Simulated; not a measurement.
# VScTe2, PBE: a self-consistent calculation at fixed positions

Program: an electronic-structure code (development build), plane waves with its own PAW datasets. The cell is a known structure type with other elements put in, then strained and with its atoms displaced. It was generated, and needn't be a real material.

## Input

Lengths are in Å, energies in eV and positions fractional. Keys for the starting density, mixing and convergence are left out.

```yaml
crystal:
  lattice:
    - [4.142954, 0.029322, -0.03679]
    - [-2.046084, 3.613805, 0.027742]
    - [-2.128472, 1.214032, 7.309558]
  atoms:
    - { symbol: V, position: [0.978721, 0.993132, 0.995552] }
    - { symbol: Sc, position: [0.478863, 0.507216, 0.487255] }
    - { symbol: Te, position: [0.22883, 0.743261, 0.725706] }
    - { symbol: Te, position: [0.755667, 0.24627, 0.270654] }
kpoints:
  mp_grid: { grid: [5, 5, 3], shift: [0.5, 0.0, 0.0] }
magnetization:
  spin_polarized: false
scf:
  occupations: { method: fermi_dirac }
  lower_state_search: "off"
hamiltonian:
  pseudopotentials: { kind: paw }
  xc: pbe
basis:
  ecutwfc: 420
```

## Result

- Free energy: -19008.6078 eV per cell, -4752.1520 eV per atom (its zero depends on the PAW datasets)
- Energy extrapolated to zero smearing: -19008.4528 eV per cell
- Valence electrons: 56
- k-points at the start of the run: 38
- Spin: not polarised

Electrons near each atom are the smooth valence density's integral over a sphere (radii in Å: V 1.40, Sc 1.40, Te 1.40). The spheres may overlap, only waves up to 11 Å⁻¹ are summed, and the values aren't ionic charges.

| Atom | Electrons |
|---|---|
| V 1 | 11.56 |
| Sc 2 | 9.51 |
| Te 3 | 14.17 |
| Te 4 | 14.21 |

Long-wave Fourier components of the smooth valence density, as its integral over the cell times exp(-iG·r), in electrons:

| h k l | d, Å | Re | Im |
|---|---|---|---|
| 0 0 1 | 7.287 | -1.91 | -0.49 |
| 0 0 2 | 3.644 | -4.45 | 1.23 |
| 0 1 0 | 3.576 | 1.87 | 0.72 |
| 1 0 0 | 3.563 | 3.87 | 0.37 |
| 1 -1 -1 | 3.539 | 3.51 | -0.12 |
| 1 0 -1 | 3.449 | -4.99 | 0.56 |
| 0 1 1 | 3.449 | -4.75 | -0.03 |
| 1 -1 0 | 3.380 | -4.96 | 1.74 |
| 1 -1 -2 | 3.017 | 33.0 | 0.28 |
| 0 1 -1 | 3.015 | 33.2 | -0.27 |
| 1 0 1 | 3.000 | 32.5 | 3.77 |
| 1 0 -2 | 2.806 | 5.46 | 0.87 |
| 0 1 2 | 2.800 | 7.09 | 0.40 |
| 1 -1 1 | 2.744 | 5.82 | -0.47 |

This state isn't known to be the ground state.
